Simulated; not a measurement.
# Sr8F15, PBE: a self-consistent calculation at fixed positions

Program: an electronic-structure code (development build), plane waves with its own PAW datasets. The cell is a crystal's, with a point defect. It was generated, and needn't be a real material.

## Input

Lengths are in Å, energies in eV and positions fractional. Keys for the starting density, mixing and convergence are left out.

```yaml
crystal:
  lattice:
    - [0.0, 5.85526446, 5.85526446]
    - [5.85526446, 0.0, 5.85526446]
    - [5.85526446, 5.85526446, 0.0]
  atoms:
    - { symbol: Sr, position: [0.0, 0.0, 0.0], spin: 0.25 }
    - { symbol: Sr, position: [0.0, 0.0, 0.5], spin: 0.25 }
    - { symbol: Sr, position: [0.0, 0.5, 0.0], spin: 0.25 }
    - { symbol: Sr, position: [0.0, 0.5, 0.5] }
    - { symbol: Sr, position: [0.5, 0.0, 0.0], spin: 0.25 }
    - { symbol: Sr, position: [0.5, 0.0, 0.5] }
    - { symbol: Sr, position: [0.5, 0.5, 0.0] }
    - { symbol: Sr, position: [0.5, 0.5, 0.5] }
    - { symbol: F, position: [0.125, 0.125, 0.125] }
    - { symbol: F, position: [0.125, 0.125, 0.625] }
    - { symbol: F, position: [0.125, 0.625, 0.125] }
    - { symbol: F, position: [0.125, 0.625, 0.625] }
    - { symbol: F, position: [0.625, 0.125, 0.125] }
    - { symbol: F, position: [0.625, 0.125, 0.625] }
    - { symbol: F, position: [0.625, 0.625, 0.125] }
    - { symbol: F, position: [0.625, 0.625, 0.625] }
    - { symbol: F, position: [0.375, 0.375, 0.375] }
    - { symbol: F, position: [0.375, 0.375, 0.875] }
    - { symbol: F, position: [0.375, 0.875, 0.375] }
    - { symbol: F, position: [0.375, 0.875, 0.875] }
    - { symbol: F, position: [0.875, 0.375, 0.375] }
    - { symbol: F, position: [0.875, 0.375, 0.875] }
    - { symbol: F, position: [0.875, 0.875, 0.375] }
kpoints:
  mp_grid: { grid: [3, 3, 3], shift: [0.0, 0.0, 0.0] }
magnetization:
  spin_polarized: true
scf:
  occupations: { method: fermi_dirac, width: 0.0375 }
hamiltonian:
  pseudopotentials: { kind: paw }
  xc: pbe
basis:
  ecutwfc: 420
```

## Result

- Free energy: -40525.4936 eV per cell, -1761.9780 eV per atom (its zero depends on the PAW datasets)
- Energy extrapolated to zero smearing: -40525.4936 eV per cell
- Valence electrons: 185
- k-points at the start of the run: 4
- Spin: collinear
- Total spin moment of the cell: about 0.9 μB

Electrons near each atom are the smooth valence density's integral over a sphere (radii in Å: Sr 1.40, F 0.96). The spheres may overlap, only waves up to 11 Å⁻¹ are summed, and the values aren't ionic charges. The spin moments are the program's own, from other spheres that don't overlap.

| Atom | Electrons | Spin moment, μB |
|---|---|---|
| Sr 1 | 8.04 | 0.02 |
| Sr 2 | 8.04 | 0.02 |
| Sr 3 | 8.04 | 0.02 |
| Sr 4 | 8.04 | 0.00 |
| Sr 5 | 8.04 | 0.02 |
| Sr 6 | 8.04 | 0.00 |
| Sr 7 | 8.04 | 0.00 |
| Sr 8 | 8.04 | 0.00 |
| F 9 | 6.72 | 0.01 |
| F 10 | 6.72 | 0.01 |
| F 11 | 6.72 | 0.01 |
| F 12 | 6.72 | 0.01 |
| F 13 | 6.72 | 0.01 |
| F 14 | 6.72 | 0.01 |
| F 15 | 6.72 | 0.01 |
| F 16 | 6.72 | 0.00 |
| F 17 | 6.72 | 0.00 |
| F 18 | 6.72 | 0.00 |
| F 19 | 6.72 | 0.00 |
| F 20 | 6.72 | 0.00 |
| F 21 | 6.72 | 0.00 |
| F 22 | 6.72 | 0.00 |
| F 23 | 6.72 | 0.00 |

Long-wave Fourier components of the smooth valence density, as its integral over the cell times exp(-iG·r), in electrons:

| h k l | d, Å | Re | Im |
|---|---|---|---|
| 1 1 1 | 6.761 | 4.73 | -4.71 |
| 0 0 1 | 6.761 | -4.73 | -4.71 |
| 0 1 0 | 6.761 | -4.73 | -4.71 |
| 1 0 0 | 6.761 | -4.73 | -4.71 |
| 0 1 1 | 5.855 | 0.00 | -6.58 |
| 1 0 1 | 5.855 | 0.00 | -6.58 |
| 1 1 0 | 5.855 | 0.00 | -6.58 |
| 1 1 2 | 4.140 | 6.15 | 0.00 |
| 1 -1 0 | 4.140 | -6.15 | 0.00 |
| 0 1 -1 | 4.140 | -6.15 | 0.00 |
| 1 0 -1 | 4.140 | -6.15 | 0.00 |
| 1 2 1 | 4.140 | 6.15 | 0.00 |
| 2 1 1 | 4.140 | 6.15 | 0.00 |
| 1 -1 1 | 3.531 | -4.13 | -4.16 |

This state isn't known to be the ground state.
